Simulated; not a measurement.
# O3VSr2, a composed functional: a self-consistent calculation at fixed positions

Program: an electronic-structure code (development build), plane waves with its own PAW datasets. The cell is a known structure type with other elements put in, at an estimated volume. It was generated, and needn't be a real material.

## Input

Lengths are in Å, energies in eV and positions fractional. Keys for the starting density, mixing and convergence are left out.

```yaml
crystal:
  lattice:
    - [0.0, 3.499997, 0.0]
    - [3.941082, 0.0, 0.0]
    - [1.970541, 1.749999, -6.352708]
  atoms:
    - { symbol: O, position: [0.0, 0.5, 0.0], spin: 0.0 }
    - { symbol: V, position: [0.0, 0.0, 0.0], spin: 2.0 }
    - { symbol: O, position: [0.161, 0.161, 0.678], spin: 0.0 }
    - { symbol: O, position: [0.839, 0.839, 0.322], spin: 0.0 }
    - { symbol: Sr, position: [0.353, 0.353, 0.294], spin: 0.0 }
    - { symbol: Sr, position: [0.647, 0.647, 0.706], spin: 0.0 }
kpoints:
  mp_grid: { grid: [5, 5, 3], shift: [0, 0, 0] }
magnetization:
  spin_polarized: true
scf:
  occupations: { method: gaussian, width: 0.0313 }
hamiltonian:
  pseudopotentials: { kind: paw }
  xc:
    exchange: pbe
    correlation: pbe
    exx: [{ coeff: 0.258, omega: 1.136 }, { coeff: 0.14 }]
basis:
  ecutwfc: 420
```

## Result

- Free energy: -11713.4149 eV per cell, -1952.2358 eV per atom (its zero depends on the PAW datasets)
- Energy extrapolated to zero smearing: -11713.4147 eV per cell
- Valence electrons: 51
- k-points at the start of the run: 38
- Spin: collinear
- Total spin moment of the cell: about 1.8 μB

Electrons near each atom are the smooth valence density's integral over a sphere (radii in Å: O 0.95, V 1.40, Sr 1.40). The spheres may overlap, only waves up to 11 Å⁻¹ are summed, and the values aren't ionic charges. The spin moments are the program's own, from other spheres that don't overlap.

| Atom | Electrons | Spin moment, μB |
|---|---|---|
| O 1 | 5.78 | -0.03 |
| V 2 | 12.54 | 1.29 |
| O 3 | 5.69 | 0.01 |
| O 4 | 5.69 | 0.01 |
| Sr 5 | 8.16 | 0.01 |
| Sr 6 | 8.16 | 0.01 |

Long-wave Fourier components of the smooth valence density, as its integral over the cell times exp(-iG·r), in electrons:

| h k l | d, Å | Re | Im |
|---|---|---|---|
| 0 0 1 | 6.353 | 7.78 | 0.00 |
| 0 1 0 | 3.764 | 2.85 | 0.00 |
| 0 1 1 | 3.764 | 2.85 | 0.00 |
| 1 0 1 | 3.374 | 12.4 | 0.00 |
| 1 0 0 | 3.374 | 12.4 | 0.00 |
| 0 0 2 | 3.176 | -1.05 | 0.00 |
| 0 1 2 | 2.885 | 3.07 | 0.00 |
| 0 1 -1 | 2.885 | 3.07 | 0.00 |
| 1 0 2 | 2.698 | 10.9 | 0.00 |
| 1 0 -1 | 2.698 | 10.9 | 0.00 |
| 1 1 1 | 2.617 | 19.4 | 0.00 |
| 1 -1 0 | 2.617 | 19.3 | 0.00 |
| 1 1 2 | 2.420 | -2.20 | 0.00 |
| 1 -1 1 | 2.420 | -2.20 | 0.00 |

This state isn't known to be the ground state.
